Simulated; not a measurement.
# Pb2Ge2S8Li4, LDA: a self-consistent calculation at fixed positions

Program: an electronic-structure code (development build), plane waves with its own PAW datasets. The cell is a slab in vacuum. It was generated, and needn't be a real material.

## Input

Lengths are in Å, energies in eV and positions fractional. Keys for the starting density, mixing and convergence are left out.

```yaml
crystal:
  lattice:
    - [10.323364, 0.0, 0.0]
    - [0.972746, -6.115139, 0.0]
    - [0.0, 0.0, 19.71144956]
  atoms:
    - { symbol: Pb, position: [0.704923, 0.809713, 0.43655116] }
    - { symbol: Pb, position: [0.236341, 0.53839, 0.58378324] }
    - { symbol: Ge, position: [0.446689, 0.454357, 0.37428555] }
    - { symbol: Ge, position: [0.971737, 0.17818, 0.51564215] }
    - { symbol: S, position: [0.144593, 0.263399, 0.44842367] }
    - { symbol: S, position: [0.66012, 0.931802, 0.59194131] }
    - { symbol: S, position: [0.783983, 0.277491, 0.45376767] }
    - { symbol: S, position: [0.288741, 0.017322, 0.60134209] }
    - { symbol: S, position: [0.441233, 0.592988, 0.46812559] }
    - { symbol: S, position: [0.959739, 0.289316, 0.62967452] }
    - { symbol: S, position: [0.471602, 0.110233, 0.37032548] }
    - { symbol: S, position: [0.961023, 0.836099, 0.51584927] }
    - { symbol: Li, position: [0.096569, 0.672693, 0.39158251] }
    - { symbol: Li, position: [0.614517, 0.331409, 0.54450007] }
    - { symbol: Li, position: [0.330663, 0.000916, 0.47948201] }
    - { symbol: Li, position: [0.861218, 0.711333, 0.61806819] }
kpoints:
  mp_grid: { grid: [2, 3, 1], shift: [0.5, 0.0, 0.0] }
magnetization:
  spin_polarized: false
scf:
  occupations: { method: fermi_dirac }
hamiltonian:
  pseudopotentials: { kind: paw }
  xc: lda
basis:
  ecutwfc: 420
efield:
  axis: 3
  dipole_correction: true
```

## Result

- Free energy: -39401.7701 eV per cell, -2462.6106 eV per atom (its zero depends on the PAW datasets)
- Energy extrapolated to zero smearing: -39401.6400 eV per cell
- Valence electrons: 116
- k-points at the start of the run: 3
- Spin: not polarised

Electrons near each atom are the smooth valence density's integral over a sphere (radii in Å: Pb 1.40, Ge 1.40, S 1.32, Li 1.40). The spheres may overlap, only waves up to 11 Å⁻¹ are summed, and the values aren't ionic charges.

| Atom | Electrons |
|---|---|
| Pb 1 | 11.76 |
| Pb 2 | 11.71 |
| Ge 3 | 13.28 |
| Ge 4 | 13.21 |
| S 5 | 5.19 |
| S 6 | 5.00 |
| S 7 | 5.22 |
| S 8 | 4.96 |
| S 9 | 5.44 |
| S 10 | 5.09 |
| S 11 | 5.30 |
| S 12 | 5.33 |
| Li 13 | 2.21 |
| Li 14 | 2.49 |
| Li 15 | 2.72 |
| Li 16 | 2.64 |

Long-wave Fourier components of the smooth valence density, as its integral over the cell times exp(-iG·r), in electrons:

| h k l | d, Å | Re | Im |
|---|---|---|---|
| 0 0 1 | 19.711 | -98.9 | -3.68 |
| 1 0 0 | 10.195 | -1.23 | -2.41 |
| 0 0 2 | 9.856 | 57.4 | 4.90 |
| 1 0 1 | 9.056 | 0.73 | 17.6 |
| 1 0 -1 | 9.056 | -5.75 | -16.9 |
| 1 0 2 | 7.086 | 3.84 | -19.3 |
| 1 0 -2 | 7.086 | 18.3 | 28.0 |
| 0 0 3 | 6.571 | -13.7 | -3.26 |
| 0 1 0 | 6.115 | -4.30 | -8.62 |
| 0 1 1 | 5.840 | 0.79 | 11.6 |
| 0 1 -1 | 5.840 | 2.72 | 2.06 |
| 1 1 0 | 5.650 | 3.31 | 5.84 |
| 1 0 3 | 5.523 | -7.32 | 8.26 |
| 1 0 -3 | 5.523 | -29.8 | -25.7 |

This state isn't known to be the ground state.
